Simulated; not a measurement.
# Ti4B2, LDA with spin-orbit coupling: a self-consistent calculation at fixed positions

Program: an electronic-structure code (development build), plane waves with its own PAW datasets. The cell is a known structure type with other elements put in, at an estimated volume. It was generated, and needn't be a real material.

## Input

Lengths are in Å, energies in eV and positions fractional. Keys for the starting density, mixing and convergence are left out.

```yaml
crystal:
  lattice:
    - [-2.670989, 2.670989, 2.247344]
    - [2.670989, -2.670989, 2.247344]
    - [2.670989, 2.670989, -2.247344]
  atoms:
    - { symbol: Ti, position: [0.417, 0.417, 0.334], spin: 1, spin_axis: [0.60769, 0.60769, -0.5113] }
    - { symbol: Ti, position: [0.583, 0.917, 0.0], spin: 1, spin_axis: [0.60769, 0.60769, -0.5113] }
    - { symbol: Ti, position: [0.083, 0.083, 0.666], spin: 1, spin_axis: [0.60769, 0.60769, -0.5113] }
    - { symbol: Ti, position: [0.917, 0.583, 0.0], spin: 1, spin_axis: [0.60769, 0.60769, -0.5113] }
    - { symbol: B, position: [0.0, 0.5, 0.5] }
    - { symbol: B, position: [0.5, 0.0, 0.5] }
kpoints:
  mp_grid: { grid: [5, 5, 5], shift: [0.5, 0.5, 0.5] }
magnetization:
  noncollinear: true
  spin_orbit: true
scf:
  occupations: { method: fermi_dirac }
hamiltonian:
  pseudopotentials: { kind: paw_fr }
  xc: lda
basis:
  ecutwfc: 420
```

## Result

- Free energy: -10103.1556 eV per cell, -1683.8593 eV per atom (its zero depends on the PAW datasets)
- Energy extrapolated to zero smearing: -10103.0808 eV per cell
- Valence electrons: 54
- k-points at the start of the run: 39
- Spin: spinor wavefunctions, with every site's spin moment under 0.01 μB

Electrons near each atom are the smooth valence density's integral over a sphere (radii in Å: Ti 1.40, B 1.15). The spheres may overlap, only waves up to 11 Å⁻¹ are summed, and the values aren't ionic charges.

| Atom | Electrons |
|---|---|
| Ti 1 | 11.65 |
| Ti 2 | 11.65 |
| Ti 3 | 11.65 |
| Ti 4 | 11.65 |
| B 5 | 3.15 |
| B 6 | 3.15 |

Long-wave Fourier components of the smooth valence density, as its integral over the cell times exp(-iG·r), in electrons:

| h k l | d, Å | Re | Im |
|---|---|---|---|
| 0 0 1 | 3.777 | 4.77 | 0.00 |
| 1 -1 0 | 3.777 | 4.77 | 0.00 |
| 1 -1 1 | 2.671 | -11.1 | 0.00 |
| 1 -1 -1 | 2.671 | -11.1 | 0.00 |
| 1 1 -1 | 2.247 | -20.4 | 0.00 |
| 0 1 1 | 2.110 | 0.00 | 15.4 |
| 0 1 -2 | 2.110 | 0.00 | 15.4 |
| 1 0 1 | 2.110 | 0.00 | 15.4 |
| 1 0 -2 | 2.110 | 0.00 | 15.4 |
| 1 -2 0 | 2.110 | 0.00 | 15.4 |
| 1 -2 1 | 2.110 | 0.00 | 15.4 |
| 2 -1 0 | 2.110 | 0.00 | -15.4 |
| 2 -1 -1 | 2.110 | 0.00 | -15.4 |
| 0 2 -1 | 1.931 | -5.49 | 0.00 |

This state isn't known to be the ground state.
